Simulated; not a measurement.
# HfPt, HSE06: a self-consistent calculation at fixed positions

Program: an electronic-structure code (development build), plane waves with its own PAW datasets. The cell matches entry 1522741 of the Crystallography Open Database, at 1.021 times its volume per atom.

## Input

Lengths are in Å, energies in eV and positions fractional. Keys for the starting density, mixing and convergence are left out.

```yaml
crystal:
  lattice:
    - [3.252826, 0.0, 0.0]
    - [0.0, 3.252826, 0.0]
    - [0.0, 0.0, 3.252826]
  atoms:
    - { symbol: Hf, position: [0.0, 0.0, 0.0] }
    - { symbol: Pt, position: [0.5, 0.5, 0.5] }
kpoints:
  mp_grid: { grid: [4, 4, 4], shift: [0, 0, 0] }
magnetization:
  spin_polarized: false
scf:
  occupations: { method: fermi_dirac }
hamiltonian:
  pseudopotentials: { kind: paw }
  xc: hse06
basis:
  ecutwfc: 420
```

## Result

The hybrid ran on the mesh above. Its free energy and density were then corrected to a 6×6×6 mesh, by adding the change that a PBE run showed between the two meshes.

- Free energy: -28248.7551 eV per cell, -14124.3775 eV per atom (its zero depends on the PAW datasets)
- Valence electrons: 44
- k-points at the start of the run: 10
- Spin: not polarised

Electrons near each atom are the smooth valence density's integral over a sphere (radii in Å: Hf 1.40, Pt 1.40). The spheres may overlap, only waves up to 11 Å⁻¹ are summed, and the values aren't ionic charges.

| Atom | Electrons |
|---|---|
| Hf 1 | 24.04 |
| Pt 2 | 17.29 |

Long-wave Fourier components of the smooth valence density, as its integral over the cell times exp(-iG·r), in electrons:

| h k l | d, Å | Re | Im |
|---|---|---|---|
| 0 0 1 | 3.253 | 6.53 | 0.00 |
| 0 1 0 | 3.253 | 6.53 | 0.00 |
| 1 0 0 | 3.253 | 6.53 | 0.00 |
| 0 1 1 | 2.300 | 22.0 | 0.00 |
| 0 1 -1 | 2.300 | 22.0 | 0.00 |
| 1 0 1 | 2.300 | 22.0 | 0.00 |
| 1 0 -1 | 2.300 | 22.0 | 0.00 |
| 1 1 0 | 2.300 | 22.0 | 0.00 |
| 1 -1 0 | 2.300 | 22.0 | 0.00 |
| 1 1 1 | 1.878 | 5.70 | 0.00 |
| 1 1 -1 | 1.878 | 5.70 | 0.00 |
| 1 -1 1 | 1.878 | 5.70 | 0.00 |
| 1 -1 -1 | 1.878 | 5.70 | 0.00 |
| 0 0 2 | 1.626 | 13.1 | 0.00 |

This state isn't known to be the ground state.
